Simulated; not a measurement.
# La, a composed functional: a self-consistent calculation at fixed positions

Program: an electronic-structure code (development build), plane waves with its own PAW datasets. The system is an isolated atom, molecule or cluster in a periodic box.

## Input

Lengths are in Å, energies in eV and positions fractional. Keys for the starting density, mixing and convergence are left out.

```yaml
crystal:
  lattice:
    - [7.562081, 0.0, 0.0]
    - [0.0, 7.562081, 0.0]
    - [0.0, 0.0, 7.562081]
  atoms:
    - { symbol: La, position: [0.5, 0.5, 0.5], spin: 1.0 }
kpoints:
  mp_grid: { grid: [1, 1, 1], shift: [0, 0, 0] }
magnetization:
  spin_polarized: true
scf:
  occupations: { method: fermi_dirac }
hamiltonian:
  pseudopotentials: { kind: paw }
  xc: { preset: r2scan0, exx: 0.396 }
basis:
  ecutwfc: 500
```

## Result

- Free energy: -6261.6812 eV per cell, -6261.6812 eV per atom (its zero depends on the PAW datasets)
- Energy extrapolated to zero smearing: -6261.6812 eV per cell
- Valence electrons: 11
- k-points at the start of the run: 1
- Spin: collinear
- Total spin moment of the cell: about 3.0 μB

Electrons near each atom are the smooth valence density's integral over a sphere (radii in Å: La 1.40). The spheres may overlap, only waves up to 11 Å⁻¹ are summed, and the values aren't ionic charges. The spin moments are the program's own, from other spheres that don't overlap.

| Atom | Electrons | Spin moment, μB |
|---|---|---|
| La 1 | 8.19 | 2.69 |

Long-wave Fourier components of the smooth valence density, as its integral over the cell times exp(-iG·r), in electrons:

| h k l | d, Å | Re | Im |
|---|---|---|---|
| 0 0 1 | 7.562 | -8.90 | 0.00 |
| 0 1 0 | 7.562 | -8.90 | 0.00 |
| 1 0 0 | 7.562 | -8.90 | 0.00 |
| 0 1 1 | 5.347 | 7.42 | 0.00 |
| 0 1 -1 | 5.347 | 7.42 | 0.00 |
| 1 0 1 | 5.347 | 7.42 | 0.00 |
| 1 0 -1 | 5.347 | 7.42 | 0.00 |
| 1 1 0 | 5.347 | 7.42 | 0.00 |
| 1 -1 0 | 5.347 | 7.42 | 0.00 |
| 1 1 1 | 4.366 | -6.28 | 0.00 |
| 1 1 -1 | 4.366 | -6.28 | 0.00 |
| 1 -1 1 | 4.366 | -6.28 | 0.00 |
| 1 -1 -1 | 4.366 | -6.28 | 0.00 |
| 0 0 2 | 3.781 | 5.77 | 0.00 |

A later search on this cell and these settings reached a lower state, so the state above isn't the ground state.
